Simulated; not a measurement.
# SbAs2Na3O6, a composed functional: a self-consistent calculation at fixed positions

Program: an electronic-structure code (development build), plane waves with its own PAW datasets. The cell is a known structure type with other elements put in, at an estimated volume. It was generated, and needn't be a real material.

## Input

Lengths are in Å, energies in eV and positions fractional. Keys for the starting density, mixing and convergence are left out.

```yaml
crystal:
  lattice:
    - [2.851136, 4.92551, 0.0]
    - [2.851136, -4.92551, 0.0]
    - [1.929789, 0.0, -5.609164]
  atoms:
    - { symbol: Sb, position: [0.0, 0.0, 0.0] }
    - { symbol: As, position: [0.6664, 0.3336, 0.0] }
    - { symbol: As, position: [0.3336, 0.6664, 0.0] }
    - { symbol: Na, position: [0.5, 0.5, 0.5] }
    - { symbol: Na, position: [0.8328, 0.1672, 0.5] }
    - { symbol: Na, position: [0.1672, 0.8328, 0.5] }
    - { symbol: O, position: [0.6316, 0.943, 0.2094] }
    - { symbol: O, position: [0.057, 0.3684, 0.7906] }
    - { symbol: O, position: [0.3684, 0.057, 0.7906] }
    - { symbol: O, position: [0.943, 0.6316, 0.2094] }
    - { symbol: O, position: [0.7579, 0.7579, 0.8039] }
    - { symbol: O, position: [0.2421, 0.2421, 0.1961] }
kpoints:
  mp_grid: { grid: [4, 4, 3], shift: [0.0, 0.0, 0.5] }
magnetization:
  spin_polarized: false
scf:
  occupations: { method: fermi_dirac }
  lower_state_search: "off"
hamiltonian:
  pseudopotentials: { kind: paw }
  xc: { exchange: r2scan, correlation: pbe }
basis:
  ecutwfc: 500
```

## Result

- Free energy: -24100.8884 eV per cell, -2008.4074 eV per atom (its zero depends on the PAW datasets)
- Energy extrapolated to zero smearing: -24100.8111 eV per cell
- Valence electrons: 108
- k-points at the start of the run: 17
- Spin: not polarised

Electrons near each atom are the smooth valence density's integral over a sphere (radii in Å: Sb 1.40, As 1.40, Na 1.40, O 0.95). The spheres may overlap, only waves up to 11 Å⁻¹ are summed, and the values aren't ionic charges.

| Atom | Electrons |
|---|---|
| Sb 1 | 13.43 |
| As 2 | 13.73 |
| As 3 | 13.73 |
| Na 4 | 8.30 |
| Na 5 | 8.33 |
| Na 6 | 8.33 |
| O 7 | 5.66 |
| O 8 | 5.66 |
| O 9 | 5.66 |
| O 10 | 5.66 |
| O 11 | 5.68 |
| O 12 | 5.68 |

Long-wave Fourier components of the smooth valence density, as its integral over the cell times exp(-iG·r), in electrons:

| h k l | d, Å | Re | Im |
|---|---|---|---|
| 0 0 1 | 5.609 | 23.6 | 0.00 |
| 1 -1 0 | 4.926 | 1.86 | 0.00 |
| 0 1 0 | 4.730 | 2.44 | 0.00 |
| 1 0 0 | 4.730 | 2.44 | 0.00 |
| 0 1 1 | 4.265 | 1.10 | 0.00 |
| 1 0 1 | 4.265 | 1.10 | 0.00 |
| 1 -1 1 | 3.701 | 0.52 | 0.00 |
| 1 -1 -1 | 3.701 | 0.52 | 0.00 |
| 0 1 -1 | 3.195 | -1.44 | 0.00 |
| 1 0 -1 | 3.195 | -1.44 | 0.00 |
| 1 1 1 | 2.813 | 7.90 | 0.00 |
| 0 0 2 | 2.805 | 24.5 | 0.00 |
| 1 -2 0 | 2.805 | 4.43 | 0.00 |
| 2 -1 0 | 2.805 | 4.43 | 0.00 |

This state isn't known to be the ground state.
